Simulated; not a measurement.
# Ir5Ce, PBE: a self-consistent calculation at fixed positions

Program: an electronic-structure code (development build), plane waves with its own PAW datasets. The cell is strained, with displaced atoms. It was generated, and needn't be a real material.

## Input

Lengths are in Å, energies in eV and positions fractional. Keys for the starting density, mixing and convergence are left out.

```yaml
crystal:
  lattice:
    - [5.408025, 0.006552, 0.003217]
    - [-2.698339, 4.654445, 0.009195]
    - [0.002636, 0.010221, 4.457203]
  atoms:
    - { symbol: Ir, position: [0.3402, 0.683369, 0.988396] }
    - { symbol: Ir, position: [0.683799, 0.356256, 0.989053] }
    - { symbol: Ce, position: [0.984072, 0.980104, 0.990953] }
    - { symbol: Ir, position: [0.47672, 0.98303, 0.478473] }
    - { symbol: Ir, position: [0.502046, 0.508947, 0.515865] }
    - { symbol: Ir, position: [0.008013, 0.505722, 0.485035] }
kpoints:
  mp_grid: { grid: [4, 4, 4], shift: [0.0, 0.5, 0.0] }
magnetization:
  spin_polarized: false
scf:
  occupations: { method: gaussian, width: 0.0665 }
  lower_state_search: "off"
hamiltonian:
  pseudopotentials: { kind: paw }
  xc: pbe
basis:
  ecutwfc: 420
```

## Result

- Free energy: -66253.7487 eV per cell, -11042.2914 eV per atom (its zero depends on the PAW datasets)
- Energy extrapolated to zero smearing: -66253.7435 eV per cell
- Valence electrons: 97
- k-points at the start of the run: 32
- Spin: not polarised

Electrons near each atom are the smooth valence density's integral over a sphere (radii in Å: Ir 1.40, Ce 1.40). The spheres may overlap, only waves up to 11 Å⁻¹ are summed, and the values aren't ionic charges.

| Atom | Electrons |
|---|---|
| Ir 1 | 16.03 |
| Ir 2 | 15.95 |
| Ce 3 | 9.27 |
| Ir 4 | 16.04 |
| Ir 5 | 16.01 |
| Ir 6 | 16.03 |

Long-wave Fourier components of the smooth valence density, as its integral over the cell times exp(-iG·r), in electrons:

| h k l | d, Å | Re | Im |
|---|---|---|---|
| 1 0 0 | 4.682 | -18.2 | -0.71 |
| 1 -1 0 | 4.672 | -19.4 | -0.64 |
| 0 1 0 | 4.658 | -19.5 | 5.39 |
| 0 0 1 | 4.457 | -5.42 | 0.60 |
| 1 0 1 | 3.234 | 5.17 | 2.17 |
| 0 1 1 | 3.228 | 4.74 | -2.05 |
| 1 -1 -1 | 3.227 | 4.83 | -3.90 |
| 1 -1 1 | 3.223 | 4.66 | 2.12 |
| 1 0 -1 | 3.223 | 5.77 | 4.30 |
| 0 1 -1 | 3.213 | 4.78 | 1.90 |
| 2 -1 0 | 2.704 | 12.2 | 1.74 |
| 1 1 0 | 2.696 | 12.1 | -4.77 |
| 1 -2 0 | 2.690 | 12.0 | 2.43 |
| 2 0 0 | 2.341 | 16.0 | 2.91 |

This state isn't known to be the ground state.
